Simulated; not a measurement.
# Nb6Ge2, r2SCAN: a self-consistent calculation at fixed positions

Program: an electronic-structure code (development build), plane waves with its own PAW datasets. The cell is a known structure type with other elements put in, at an estimated volume. It was generated, and needn't be a real material.

## Input

Lengths are in Å, energies in eV and positions fractional. Keys for the starting density, mixing and convergence are left out.

```yaml
crystal:
  lattice:
    - [5.72422029, 0.0, 0.0]
    - [-2.86211014, 4.95732125, 0.0]
    - [0.0, 0.0, 4.57917521]
  atoms:
    - { symbol: Nb, position: [0.84, 0.68, 0.25] }
    - { symbol: Nb, position: [0.16, 0.84, 0.75] }
    - { symbol: Nb, position: [0.32, 0.16, 0.25] }
    - { symbol: Nb, position: [0.16, 0.32, 0.75] }
    - { symbol: Nb, position: [0.84, 0.16, 0.25] }
    - { symbol: Nb, position: [0.68, 0.84, 0.75] }
    - { symbol: Ge, position: [0.3333, 0.6667, 0.25] }
    - { symbol: Ge, position: [0.6666, 0.3333, 0.75] }
kpoints:
  mp_grid: { grid: [4, 4, 4], shift: [0.0, 0.0, 0.0] }
magnetization:
  spin_polarized: false
scf:
  occupations: { method: methfessel_paxton, width: 0.0267 }
  lower_state_search: "off"
hamiltonian:
  pseudopotentials: { kind: paw }
  xc: r2scan
basis:
  ecutwfc: 500
```

## Result

- Free energy: -35988.4689 eV per cell, -4498.5586 eV per atom (its zero depends on the PAW datasets)
- Energy extrapolated to zero smearing: -35988.4691 eV per cell
- Valence electrons: 106
- k-points at the start of the run: 21
- Spin: not polarised

Electrons near each atom are the smooth valence density's integral over a sphere (radii in Å: Nb 1.40, Ge 1.40). The spheres may overlap, only waves up to 11 Å⁻¹ are summed, and the values aren't ionic charges.

| Atom | Electrons |
|---|---|
| Nb 1 | 11.65 |
| Nb 2 | 11.65 |
| Nb 3 | 11.65 |
| Nb 4 | 11.65 |
| Nb 5 | 11.65 |
| Nb 6 | 11.65 |
| Ge 7 | 13.28 |
| Ge 8 | 13.28 |

Long-wave Fourier components of the smooth valence density, as the integral over the cell of the density times exp(-iG·r), in electrons:

| h k l | d, Å | Re | Im |
|---|---|---|---|
| 0 1 0 | 4.957 | 1.14 | 0.00 |
| 1 0 0 | 4.957 | 1.13 | 0.00 |
| 1 -1 0 | 4.957 | 1.13 | 0.00 |
| 0 1 1 | 3.364 | 5.88 | 0.00 |
| 0 1 -1 | 3.364 | -5.88 | 0.00 |
| 1 0 1 | 3.364 | -5.88 | -0.01 |
| 1 0 -1 | 3.364 | 5.88 | 0.01 |
| 1 -1 1 | 3.364 | 5.88 | 0.01 |
| 1 -1 -1 | 3.364 | -5.88 | -0.01 |
| 1 -2 0 | 2.862 | 6.30 | 0.01 |
| 1 1 0 | 2.862 | 6.30 | 0.01 |
| 2 -1 0 | 2.862 | 6.30 | 0.01 |
| 0 2 0 | 2.479 | -24.5 | 0.00 |
| 2 0 0 | 2.479 | -24.5 | -0.01 |

This state isn't known to be the ground state.
